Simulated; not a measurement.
# Se2Cr2O6, r2SCAN: a self-consistent calculation at fixed positions

Program: an electronic-structure code (development build), plane waves with its own PAW datasets. The cell is a known structure type with other elements put in, at an estimated volume. It was generated, and needn't be a real material.

## Input

Lengths are in Å, energies in eV and positions fractional. Keys for the starting density, mixing and convergence are left out.

```yaml
crystal:
  lattice:
    - [3.84936405, 0.0, 0.0]
    - [0.0, 6.35257922, 0.0]
    - [-0.67506447, 0.0, 6.00599401]
  atoms:
    - { symbol: Se, position: [0.56076, 0.25, 0.32661] }
    - { symbol: Se, position: [0.43924, 0.75, 0.67339] }
    - { symbol: Cr, position: [0.0, 0.0, 0.0] }
    - { symbol: Cr, position: [0.0, 0.5, 0.0] }
    - { symbol: O, position: [0.2979, 0.0407, 0.2873] }
    - { symbol: O, position: [0.7021, 0.5407, 0.7127] }
    - { symbol: O, position: [0.7021, 0.9593, 0.7127] }
    - { symbol: O, position: [0.2979, 0.4593, 0.2873] }
    - { symbol: O, position: [0.7088, 0.25, 0.0602] }
    - { symbol: O, position: [0.2912, 0.75, 0.9398] }
kpoints:
  mp_grid: { grid: [5, 3, 3], shift: [0.5, 0.0, 0.5] }
magnetization:
  spin_polarized: false
scf:
  occupations: { method: fermi_dirac }
  lower_state_search: "off"
hamiltonian:
  pseudopotentials: { kind: paw }
  xc: r2scan
basis:
  ecutwfc: 500
```

## Result

- Free energy: -21123.3578 eV per cell, -2112.3358 eV per atom (its zero depends on the PAW datasets)
- Energy extrapolated to zero smearing: -21123.1380 eV per cell
- Valence electrons: 96
- k-points at the start of the run: 16
- Spin: not polarised

Electrons near each atom are the smooth valence density's integral over a sphere (radii in Å: Se 1.40, Cr 1.40, O 0.95). The spheres may overlap, only waves up to 11 Å⁻¹ are summed, and the values aren't ionic charges.

| Atom | Electrons |
|---|---|
| Se 1 | 16.78 |
| Se 2 | 16.78 |
| Cr 3 | 13.55 |
| Cr 4 | 13.55 |
| O 5 | 5.82 |
| O 6 | 5.82 |
| O 7 | 5.82 |
| O 8 | 5.82 |
| O 9 | 5.81 |
| O 10 | 5.81 |

Long-wave Fourier components of the smooth valence density, as its integral over the cell times exp(-iG·r), in electrons:

| h k l | d, Å | Re | Im |
|---|---|---|---|
| 0 0 1 | 6.006 | 16.8 | 0.00 |
| 0 1 1 | 4.364 | -31.6 | 0.00 |
| 0 1 -1 | 4.364 | 31.6 | 0.00 |
| 1 0 0 | 3.825 | -9.74 | 0.00 |
| 1 0 -1 | 3.403 | 35.6 | 0.00 |
| 1 1 0 | 3.277 | 13.0 | 0.00 |
| 1 -1 0 | 3.277 | -13.0 | 0.00 |
| 0 2 0 | 3.176 | 4.15 | 0.00 |
| 1 0 1 | 3.075 | 20.7 | 0.00 |
| 0 0 2 | 3.003 | -2.66 | 0.00 |
| 1 1 -1 | 3.000 | -14.3 | 0.00 |
| 1 -1 -1 | 3.000 | 14.3 | 0.00 |
| 0 2 1 | 2.808 | 15.9 | 0.00 |
| 0 2 -1 | 2.808 | 15.9 | 0.00 |

This state isn't known to be the ground state.
